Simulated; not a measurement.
# Na2S4Sb2, r2SCAN: a self-consistent calculation at fixed positions

Program: an electronic-structure code (development build), plane waves with its own PAW datasets. The cell is strained, with displaced atoms. It was generated, and needn't be a real material.

## Input

Lengths are in Å, energies in eV and positions fractional. Keys for the starting density, mixing and convergence are left out.

```yaml
crystal:
  lattice:
    - [5.53478, 0.05413, 0.008202]
    - [0.04734, 5.680286, 0.004707]
    - [-2.600789, -2.678797, 5.523121]
  atoms:
    - { symbol: Na, position: [0.353311, 0.597446, 0.759169] }
    - { symbol: Na, position: [0.63369, 0.396531, 0.241327] }
    - { symbol: S, position: [0.289729, 0.097591, 0.719205] }
    - { symbol: S, position: [0.74084, 0.85373, 0.290201] }
    - { symbol: Sb, position: [0.101276, 0.869181, 0.206217] }
    - { symbol: Sb, position: [0.915874, 0.1443, 0.759832] }
    - { symbol: S, position: [0.112977, 0.331758, 0.2309] }
    - { symbol: S, position: [0.899991, 0.73198, 0.77451] }
kpoints:
  mp_grid: { grid: [4, 4, 3], shift: [0.5, 0.5, 0.5] }
magnetization:
  spin_polarized: false
scf:
  occupations: { method: fermi_dirac }
  lower_state_search: "off"
hamiltonian:
  pseudopotentials: { kind: paw }
  xc: r2scan
basis:
  ecutwfc: 500
```

## Result

- Free energy: -19603.3803 eV per cell, -2450.4225 eV per atom (its zero depends on the PAW datasets)
- Energy extrapolated to zero smearing: -19603.3799 eV per cell
- Valence electrons: 72
- k-points at the start of the run: 24
- Spin: not polarised

Electrons near each atom are the smooth valence density's integral over a sphere (radii in Å: Na 1.40, S 1.32, Sb 1.40). The spheres may overlap, only waves up to 11 Å⁻¹ are summed, and the values aren't ionic charges.

| Atom | Electrons |
|---|---|
| Na 1 | 8.31 |
| Na 2 | 8.35 |
| S 3 | 5.58 |
| S 4 | 5.53 |
| Sb 5 | 13.18 |
| Sb 6 | 13.31 |
| S 7 | 5.38 |
| S 8 | 5.52 |

Long-wave Fourier components of the smooth valence density, as the integral over the cell of the density times exp(-iG·r), in electrons:

| h k l | d, Å | Re | Im |
|---|---|---|---|
| 0 0 1 | 5.529 | 4.19 | 0.45 |
| 0 1 0 | 5.122 | 6.70 | 0.62 |
| 1 0 0 | 5.018 | 15.6 | -1.68 |
| 0 1 -1 | 4.980 | -6.06 | -0.46 |
| 1 0 -1 | 4.878 | 1.46 | -2.66 |
| 1 1 -1 | 3.995 | 2.15 | -0.32 |
| 1 -1 0 | 3.928 | 10.2 | -0.71 |
| 1 1 0 | 3.318 | 21.7 | -0.05 |
| 1 -1 1 | 3.204 | -21.7 | -2.21 |
| 1 -1 -1 | 3.200 | 21.5 | -1.59 |
| 1 1 -2 | 3.164 | -19.1 | 4.38 |
| 0 1 1 | 3.141 | 4.64 | 2.43 |
| 1 0 1 | 3.119 | 5.26 | -0.47 |
| 0 1 -2 | 3.044 | -2.10 | 3.22 |

This state isn't known to be the ground state.
